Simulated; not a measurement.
# O2AgCo, HSE06: a self-consistent calculation at fixed positions

Program: an electronic-structure code (development build), plane waves with its own PAW datasets. The cell is a known structure type with other elements put in, at an estimated volume. It was generated, and needn't be a real material.

## Input

Lengths are in Å, energies in eV and positions fractional. Keys for the starting density, mixing and convergence are left out.

```yaml
crystal:
  lattice:
    - [1.44441712, 2.50180306, 0.0]
    - [-1.44441712, 2.50180306, 0.0]
    - [0.0, -1.66786541, 5.96528523]
  atoms:
    - { symbol: O, position: [0.125, 0.125, 0.375] }
    - { symbol: O, position: [0.875, 0.875, 0.625] }
    - { symbol: Ag, position: [0.0, 0.0, 0.0] }
    - { symbol: Co, position: [0.5, 0.5, 0.5] }
kpoints:
  mp_grid: { grid: [3, 3, 1], shift: [0, 0, 0] }
magnetization:
  spin_polarized: false
scf:
  occupations: { method: fermi_dirac, width: 0.0134 }
hamiltonian:
  pseudopotentials: { kind: paw }
  xc: hse06
basis:
  ecutwfc: 420
```

## Result

The hybrid ran on the mesh above. Its free energy and density were then corrected to a 7×7×3 mesh, by adding the change that a PBE run showed between the two meshes.

- Free energy: -13850.1824 eV per cell, -3462.5456 eV per atom (its zero depends on the PAW datasets)
- Valence electrons: 48
- k-points at the start of the run: 4
- Spin: not polarised

Electrons near each atom are the smooth valence density's integral over a sphere (radii in Å: O 0.95, Ag 1.40, Co 1.39). The spheres may overlap, only waves up to 11 Å⁻¹ are summed, and the values aren't ionic charges.

| Atom | Electrons |
|---|---|
| O 1 | 5.84 |
| O 2 | 5.84 |
| Ag 3 | 18.04 |
| Co 4 | 18.84 |

Long-wave Fourier components of the smooth valence density, as its integral over the cell times exp(-iG·r), in electrons:

| h k l | d, Å | Re | Im |
|---|---|---|---|
| 0 0 1 | 5.965 | -6.49 | 0.00 |
| 0 0 2 | 2.983 | 25.0 | 0.00 |
| 0 1 0 | 2.478 | 4.98 | 0.00 |
| 1 0 0 | 2.478 | 4.98 | 0.00 |
| 1 1 -1 | 2.478 | 5.00 | 0.00 |
| 0 1 -1 | 2.409 | 21.5 | 0.00 |
| 1 0 -1 | 2.409 | 21.5 | 0.00 |
| 1 1 0 | 2.409 | 21.5 | 0.00 |
| 1 1 -2 | 2.184 | 12.9 | 0.00 |
| 0 1 1 | 2.184 | 12.9 | 0.00 |
| 1 0 1 | 2.184 | 12.9 | 0.00 |
| 0 1 -2 | 2.050 | -5.48 | 0.00 |
| 1 0 -2 | 2.050 | -5.48 | 0.00 |
| 1 1 1 | 2.050 | -5.47 | 0.00 |

This state isn't known to be the ground state.
